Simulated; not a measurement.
# Au3Li4N6Ge2, BLYP: a self-consistent calculation at fixed positions

Program: an electronic-structure code (development build), plane waves with its own PAW datasets. The cell is a known structure type with other elements put in, at an estimated volume. It was generated, and needn't be a real material.

## Input

Lengths are in Å, energies in eV and positions fractional. Keys for the starting density, mixing and convergence are left out.

```yaml
crystal:
  lattice:
    - [2.912433, 4.753398, 0.0]
    - [2.912433, -4.753398, 0.0]
    - [0.133682, 0.0, -5.987693]
  atoms:
    - { symbol: Au, position: [0.0, 0.0, 0.0] }
    - { symbol: Li, position: [0.542, 0.183, 0.8853] }
    - { symbol: Li, position: [0.817, 0.458, 0.1147] }
    - { symbol: Li, position: [0.458, 0.817, 0.1147] }
    - { symbol: Li, position: [0.183, 0.542, 0.8853] }
    - { symbol: Au, position: [0.1898, 0.8102, 0.5] }
    - { symbol: Au, position: [0.8102, 0.1898, 0.5] }
    - { symbol: "N", position: [0.5499, 0.8609, 0.8007] }
    - { symbol: "N", position: [0.1391, 0.4501, 0.1993] }
    - { symbol: "N", position: [0.4501, 0.1391, 0.1993] }
    - { symbol: "N", position: [0.8609, 0.5499, 0.8007] }
    - { symbol: "N", position: [0.3009, 0.3009, 0.6303] }
    - { symbol: "N", position: [0.6991, 0.6991, 0.3697] }
    - { symbol: Ge, position: [0.6122, 0.6122, 0.6787] }
    - { symbol: Ge, position: [0.3878, 0.3878, 0.3213] }
kpoints:
  mp_grid: { grid: [4, 4, 3], shift: [0.5, 0.5, 0.5] }
magnetization:
  spin_polarized: false
scf:
  occupations: { method: fermi_dirac, width: 0.039 }
  lower_state_search: "off"
hamiltonian:
  pseudopotentials: { kind: paw }
  xc: blyp
basis:
  ecutwfc: 420
```

## Result

- Free energy: -51263.6094 eV per cell, -3417.5740 eV per atom (its zero depends on the PAW datasets)
- Energy extrapolated to zero smearing: -51263.5884 eV per cell
- Valence electrons: 127
- k-points at the start of the run: 16
- Spin: not polarised

Electrons near each atom are the smooth valence density's integral over a sphere (radii in Å: Au 1.40, Li 1.40, N 1.02, Ge 1.40). The spheres may overlap, only waves up to 11 Å⁻¹ are summed, and the values aren't ionic charges.

| Atom | Electrons |
|---|---|
| Au 1 | 17.63 |
| Li 2 | 3.88 |
| Li 3 | 3.88 |
| Li 4 | 3.88 |
| Li 5 | 3.88 |
| Au 6 | 17.66 |
| Au 7 | 17.66 |
| N 8 | 4.93 |
| N 9 | 4.93 |
| N 10 | 4.93 |
| N 11 | 4.93 |
| N 12 | 4.91 |
| N 13 | 4.91 |
| Ge 14 | 14.93 |
| Ge 15 | 14.93 |

Long-wave Fourier components of the smooth valence density, as its integral over the cell times exp(-iG·r), in electrons:

| h k l | d, Å | Re | Im |
|---|---|---|---|
| 0 0 1 | 5.988 | -20.2 | 0.00 |
| 0 1 0 | 4.966 | 1.17 | 0.00 |
| 1 0 0 | 4.966 | 1.17 | 0.00 |
| 1 -1 0 | 4.753 | 12.4 | 0.00 |
| 0 1 1 | 3.859 | -3.34 | 0.00 |
| 1 0 1 | 3.859 | -3.34 | 0.00 |
| 0 1 -1 | 3.787 | 23.1 | 0.00 |
| 1 0 -1 | 3.787 | 23.1 | 0.00 |
| 1 -1 1 | 3.723 | 13.0 | 0.00 |
| 1 -1 -1 | 3.723 | 13.0 | 0.00 |
| 0 0 2 | 2.994 | 12.5 | 0.00 |
| 1 1 0 | 2.912 | 19.1 | 0.00 |
| 1 -2 0 | 2.784 | -16.7 | 0.00 |
| 2 -1 0 | 2.784 | -16.7 | 0.00 |

This state isn't known to be the ground state.
